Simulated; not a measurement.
# Se4CuZr, a composed functional: a self-consistent calculation at fixed positions

Program: an electronic-structure code (development build), plane waves with its own PAW datasets. The cell is a known structure type with other elements put in, at an estimated volume. It was generated, and needn't be a real material.

## Input

Lengths are in Å, energies in eV and positions fractional. Keys for the starting density, mixing and convergence are left out.

```yaml
crystal:
  lattice:
    - [6.151159, 0.0, 0.0]
    - [0.0, 3.699771, 0.0]
    - [0.0, 0.0, 6.251998]
  atoms:
    - { symbol: Se, position: [0.25, 0.0, 0.33] }
    - { symbol: Se, position: [0.75, 0.0, 0.67] }
    - { symbol: Cu, position: [0.0, 0.0, 0.0], spin: 1.0 }
    - { symbol: Se, position: [0.25, 0.5, 0.83] }
    - { symbol: Se, position: [0.75, 0.5, 0.17] }
    - { symbol: Zr, position: [0.0, 0.5, 0.5] }
kpoints:
  mp_grid: { grid: [2, 3, 2], shift: [0, 0, 0] }
magnetization:
  spin_polarized: true
scf:
  occupations: { method: fermi_dirac, width: 0.0792 }
hamiltonian:
  pseudopotentials: { kind: paw }
  xc:
    exchange: hjs_pbesol
    correlation: pbesol
    exx: { coeff: 0.197, omega: 0.216 }
basis:
  ecutwfc: 420
```

## Result

The hybrid ran on the mesh above. Its free energy and density were then corrected to a 3×5×3 mesh, by adding the change that a PBEsol run showed between the two meshes.

- Free energy: -32482.8079 eV per cell, -5413.8013 eV per atom (its zero depends on the PAW datasets)
- Valence electrons: 95
- k-points at the start of the run: 8
- Spin: collinear
- Total spin moment of the cell: about 1.1 μB

Electrons near each atom are the smooth valence density's integral over a sphere (radii in Å: Se 1.40, Cu 1.40, Zr 1.40). The spheres may overlap, only waves up to 11 Å⁻¹ are summed, and the values aren't ionic charges. The spin moments are the program's own, from other spheres that don't overlap.

| Atom | Electrons | Spin moment, μB |
|---|---|---|
| Se 1 | 15.02 | 0.06 |
| Se 2 | 15.02 | 0.06 |
| Cu 3 | 18.39 | 0.22 |
| Se 4 | 14.92 | 0.22 |
| Se 5 | 14.92 | 0.22 |
| Zr 6 | 10.13 | 0.01 |

Long-wave Fourier components of the smooth valence density, as its integral over the cell times exp(-iG·r), in electrons:

| h k l | d, Å | Re | Im |
|---|---|---|---|
| 0 0 1 | 6.252 | 7.83 | 0.00 |
| 1 0 0 | 6.151 | 27.3 | 0.00 |
| 1 0 1 | 4.385 | 8.21 | 0.00 |
| 1 0 -1 | 4.385 | 8.29 | 0.00 |
| 0 1 0 | 3.700 | 8.49 | 0.00 |
| 0 1 1 | 3.184 | -0.60 | 0.00 |
| 0 1 -1 | 3.184 | -0.60 | 0.00 |
| 1 1 0 | 3.171 | 8.69 | 0.00 |
| 1 -1 0 | 3.171 | 8.69 | 0.00 |
| 0 0 2 | 3.126 | -3.00 | 0.00 |
| 2 0 0 | 3.076 | -23.4 | 0.00 |
| 1 1 1 | 2.828 | -17.1 | 0.00 |
| 1 1 -1 | 2.828 | 56.0 | 0.00 |
| 1 -1 1 | 2.828 | -17.1 | 0.00 |

This state isn't known to be the ground state.
